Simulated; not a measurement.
# Nb2Pd6, PBE: a self-consistent calculation at fixed positions

Program: an electronic-structure code (development build), plane waves with its own PAW datasets. The cell is strained, with displaced atoms. It was generated, and needn't be a real material.

## Input

Lengths are in Å, energies in eV and positions fractional. Keys for the starting density, mixing and convergence are left out.

```yaml
crystal:
  lattice:
    - [-1.915172, 1.905234, 3.868577]
    - [3.820368, 0.017301, -0.013427]
    - [1.949775, 5.7311, -3.859124]
  atoms:
    - { symbol: Nb, position: [0.016352, 0.994955, 0.998537] }
    - { symbol: Nb, position: [0.479837, 0.978101, 0.505749] }
    - { symbol: Pd, position: [0.107878, 0.260377, 0.642161] }
    - { symbol: Pd, position: [0.632861, 0.301855, 0.128933] }
    - { symbol: Pd, position: [0.363508, 0.704946, 0.894208] }
    - { symbol: Pd, position: [0.86378, 0.782516, 0.366943] }
    - { symbol: Pd, position: [0.25383, 0.5206, 0.258507] }
    - { symbol: Pd, position: [0.735197, 0.508597, 0.747123] }
kpoints:
  mp_grid: { grid: [4, 5, 3], shift: [0.0, 0.0, 0.0] }
magnetization:
  spin_polarized: false
scf:
  occupations: { method: cold, width: 0.0471 }
  lower_state_search: "off"
hamiltonian:
  pseudopotentials: { kind: paw }
  xc: pbe
basis:
  ecutwfc: 420
```

## Result

- Free energy: -50943.3072 eV per cell, -6367.9134 eV per atom (its zero depends on the PAW datasets)
- Energy extrapolated to zero smearing: -50943.3068 eV per cell
- Valence electrons: 134
- k-points at the start of the run: 31
- Spin: not polarised

Electrons near each atom are the smooth valence density's integral over a sphere (radii in Å: Nb 1.40, Pd 1.40). The spheres may overlap, only waves up to 11 Å⁻¹ are summed, and the values aren't ionic charges.

| Atom | Electrons |
|---|---|
| Nb 1 | 11.59 |
| Nb 2 | 11.47 |
| Pd 3 | 17.71 |
| Pd 4 | 17.76 |
| Pd 5 | 17.79 |
| Pd 6 | 17.67 |
| Pd 7 | 17.73 |
| Pd 8 | 17.68 |

Long-wave Fourier components of the smooth valence density, as its integral over the cell times exp(-iG·r), in electrons:

| h k l | d, Å | Re | Im |
|---|---|---|---|
| 0 0 1 | 6.838 | 1.77 | -0.63 |
| 1 0 0 | 4.272 | -0.08 | -0.52 |
| 1 0 -1 | 3.859 | -10.0 | -3.64 |
| 1 -1 -1 | 3.433 | -4.33 | -3.93 |
| 1 0 1 | 3.426 | -8.24 | -0.39 |
| 0 0 2 | 3.419 | -11.7 | 0.37 |
| 0 1 0 | 3.414 | -16.0 | 3.59 |
| 0 1 1 | 3.344 | -2.02 | -1.56 |
| 1 -1 0 | 3.329 | 5.70 | 2.84 |
| 1 -1 -2 | 2.860 | 2.02 | -2.83 |
| 1 0 -2 | 2.860 | -5.45 | -3.04 |
| 0 1 -1 | 2.829 | -8.41 | 1.41 |
| 0 1 2 | 2.713 | -8.45 | 5.54 |
| 1 -1 1 | 2.688 | -8.05 | -1.99 |

This state isn't known to be the ground state.
